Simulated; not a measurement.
# Pt5SbMn, PBE: a self-consistent calculation at fixed positions

Program: an electronic-structure code (development build), plane waves with its own PAW datasets. The cell is a known structure type with other elements put in, then strained and with its atoms displaced. It was generated, and needn't be a real material.

## Input

Lengths are in Å, energies in eV and positions fractional. Keys for the starting density, mixing and convergence are left out.

```yaml
crystal:
  lattice:
    - [4.004973, -0.199157, 0.04395]
    - [-0.199157, 4.03517, 0.046493]
    - [0.079294, 0.083882, 7.186218]
  atoms:
    - { symbol: Pt, position: [0.997424, 0.507967, 0.273122] }
    - { symbol: Pt, position: [0.452141, 0.976996, 0.271614] }
    - { symbol: Pt, position: [0.00919, 0.534258, 0.725583] }
    - { symbol: Pt, position: [0.520464, 0.005574, 0.743648] }
    - { symbol: Pt, position: [0.996494, 0.003727, 0.976085] }
    - { symbol: Sb, position: [0.038519, 0.970217, 0.483514] }
    - { symbol: Mn, position: [0.560422, 0.494337, 0.996728] }
kpoints:
  mp_grid: { grid: [5, 5, 3], shift: [0.0, 0.0, 0.5] }
magnetization:
  spin_polarized: false
scf:
  occupations: { method: fermi_dirac }
  lower_state_search: "off"
hamiltonian:
  pseudopotentials: { kind: paw }
  xc: pbe
basis:
  ecutwfc: 420
```

## Result

- Free energy: -72996.0335 eV per cell, -10428.0048 eV per atom (its zero depends on the PAW datasets)
- Energy extrapolated to zero smearing: -72995.8418 eV per cell
- Valence electrons: 120
- k-points at the start of the run: 38
- Spin: not polarised

Electrons near each atom are the smooth valence density's integral over a sphere (radii in Å: Pt 1.40, Sb 1.40, Mn 1.40). The spheres may overlap, only waves up to 11 Å⁻¹ are summed, and the values aren't ionic charges.

| Atom | Electrons |
|---|---|
| Pt 1 | 17.21 |
| Pt 2 | 17.34 |
| Pt 3 | 17.19 |
| Pt 4 | 17.15 |
| Pt 5 | 17.10 |
| Sb 6 | 13.90 |
| Mn 7 | 14.43 |

Long-wave Fourier components of the smooth valence density, as its integral over the cell times exp(-iG·r), in electrons:

| h k l | d, Å | Re | Im |
|---|---|---|---|
| 0 0 1 | 7.183 | 9.03 | 1.45 |
| 0 1 0 | 4.019 | 12.1 | 6.30 |
| 1 0 0 | 3.990 | 13.3 | -0.66 |
| 0 0 2 | 3.592 | -15.2 | 8.48 |
| 0 1 1 | 3.545 | -6.90 | -2.17 |
| 1 0 1 | 3.523 | -14.2 | 7.42 |
| 0 1 -1 | 3.471 | -7.72 | -4.31 |
| 1 0 -1 | 3.453 | -4.72 | 7.26 |
| 1 -1 0 | 2.983 | -14.6 | -10.6 |
| 1 -1 -1 | 2.756 | 18.0 | -0.42 |
| 1 -1 1 | 2.755 | 14.1 | 1.33 |
| 0 1 2 | 2.712 | 6.69 | 3.48 |
| 1 0 2 | 2.701 | 8.87 | 6.13 |
| 1 1 0 | 2.701 | -10.6 | -3.40 |

This state isn't known to be the ground state.
